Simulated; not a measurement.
# Tl2Rh4, PBE with spin-orbit coupling: a self-consistent calculation at fixed positions

Program: an electronic-structure code (development build), plane waves with its own PAW datasets. The cell is a known structure type with other elements put in, then strained and with its atoms displaced. It was generated, and needn't be a real material.

## Input

Lengths are in Å, energies in eV and positions fractional. Keys for the starting density, mixing and convergence are left out.

```yaml
crystal:
  lattice:
    - [0.085912, 3.936351, 3.917788]
    - [3.785032, 0.092463, 3.911237]
    - [3.877302, 4.022069, 0.000193]
  atoms:
    - { symbol: Tl, position: [0.986753, 0.006307, 0.988224] }
    - { symbol: Tl, position: [0.289619, 0.260725, 0.202753] }
    - { symbol: Rh, position: [0.603507, 0.598793, 0.655546] }
    - { symbol: Rh, position: [0.11864, 0.624605, 0.60378] }
    - { symbol: Rh, position: [0.663953, 0.595091, 0.099243] }
    - { symbol: Rh, position: [0.60529, 0.154261, 0.5979] }
kpoints:
  mp_grid: { grid: [4, 4, 4], shift: [0.0, 0.5, 0.0] }
magnetization:
  noncollinear: true
  spin_orbit: true
scf:
  occupations: { method: fermi_dirac }
hamiltonian:
  pseudopotentials: { kind: paw_fr }
  xc: pbe
basis:
  ecutwfc: 420
```

## Result

- Free energy: -48576.3775 eV per cell, -8096.0629 eV per atom (its zero depends on the PAW datasets)
- Energy extrapolated to zero smearing: -48576.2202 eV per cell
- Valence electrons: 94
- k-points at the start of the run: 32
- Spin: spinor wavefunctions, with every site's spin moment under 0.01 μB

Electrons near each atom are the smooth valence density's integral over a sphere (radii in Å: Tl 1.40, Rh 1.40). The spheres may overlap, only waves up to 11 Å⁻¹ are summed, and the values aren't ionic charges.

| Atom | Electrons |
|---|---|
| Tl 1 | 11.25 |
| Tl 2 | 11.26 |
| Rh 3 | 16.10 |
| Rh 4 | 16.10 |
| Rh 5 | 16.10 |
| Rh 6 | 16.13 |

Long-wave Fourier components of the smooth valence density, as its integral over the cell times exp(-iG·r), in electrons:

| h k l | d, Å | Re | Im |
|---|---|---|---|
| 1 1 1 | 4.545 | -6.74 | -11.2 |
| 0 0 1 | 4.545 | -6.27 | 11.1 |
| 1 0 0 | 4.411 | -11.4 | 10.6 |
| 0 1 0 | 4.401 | -15.4 | 4.08 |
| 1 0 1 | 3.930 | 1.74 | 1.28 |
| 1 1 0 | 3.914 | 3.72 | 3.63 |
| 0 1 1 | 3.785 | -2.58 | -2.28 |
| 1 1 2 | 2.791 | 11.8 | 6.94 |
| 2 1 1 | 2.776 | 12.4 | -4.03 |
| 0 1 -1 | 2.771 | 12.0 | 2.49 |
| 1 0 -1 | 2.723 | 11.7 | 4.36 |
| 1 2 1 | 2.719 | 12.0 | 2.64 |
| 1 -1 0 | 2.666 | 11.4 | -7.96 |
| 2 1 2 | 2.393 | 17.4 | -15.8 |

This state isn't known to be the ground state.
